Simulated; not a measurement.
# YB2, a composed functional: a self-consistent calculation at fixed positions

Program: an electronic-structure code (development build), plane waves with its own PAW datasets. The cell matches entry 1510854 of the Crystallography Open Database, at 1.006 times its volume per atom.

## Input

Lengths are in Å, energies in eV and positions fractional. Keys for the starting density, mixing and convergence are left out.

```yaml
crystal:
  lattice:
    - [3.29669305, 0.0, 0.0]
    - [-1.64834652, 2.85501634, 0.0]
    - [0.0, 0.0, 3.84280177]
  atoms:
    - { symbol: "Y", position: [0.0, 0.0, 0.0] }
    - { symbol: B, position: [0.3333, 0.6667, 0.5] }
    - { symbol: B, position: [0.6666, 0.3333, 0.5] }
kpoints:
  mp_grid: { grid: [4, 4, 3], shift: [0, 0, 0] }
magnetization:
  spin_polarized: false
scf:
  occupations: { method: fermi_dirac }
hamiltonian:
  pseudopotentials: { kind: paw }
  xc:
    exchange: pbe
    correlation: pbe
    exx: { coeff: 0.493, omega: 0.148 }
basis:
  ecutwfc: 420
```

## Result

The hybrid ran on the mesh above. Its free energy and density were then corrected to a 6×6×5 mesh, by adding the change that a PBE run showed between the two meshes.

- Free energy: -4167.8031 eV per cell, -1389.2677 eV per atom (its zero depends on the PAW datasets)
- Valence electrons: 17
- k-points at the start of the run: 14
- Spin: not polarised

Electrons near each atom are the smooth valence density's integral over a sphere (radii in Å: Y 1.40, B 1.15). The spheres may overlap, only waves up to 11 Å⁻¹ are summed, and the values aren't ionic charges.

| Atom | Electrons |
|---|---|
| Y 1 | 9.08 |
| B 2 | 2.98 |
| B 3 | 2.98 |

Long-wave Fourier components of the smooth valence density, as its integral over the cell times exp(-iG·r), in electrons:

| h k l | d, Å | Re | Im |
|---|---|---|---|
| 0 0 1 | 3.843 | 2.92 | 0.00 |
| 1 0 0 | 2.855 | 3.62 | 0.00 |
| 1 -1 0 | 2.855 | 3.62 | 0.00 |
| 0 1 0 | 2.855 | 3.62 | 0.00 |
| 1 0 1 | 2.292 | 4.41 | 0.00 |
| 1 0 -1 | 2.292 | 4.41 | 0.00 |
| 1 -1 1 | 2.292 | 4.41 | 0.00 |
| 1 -1 -1 | 2.292 | 4.41 | 0.00 |
| 0 1 1 | 2.292 | 4.41 | 0.00 |
| 0 1 -1 | 2.292 | 4.41 | 0.00 |
| 0 0 2 | 1.921 | 3.25 | 0.00 |
| 2 -1 0 | 1.648 | 1.89 | 0.00 |
| 1 1 0 | 1.648 | 1.90 | 0.00 |
| 1 -2 0 | 1.648 | 1.90 | 0.00 |

This state isn't known to be the ground state.
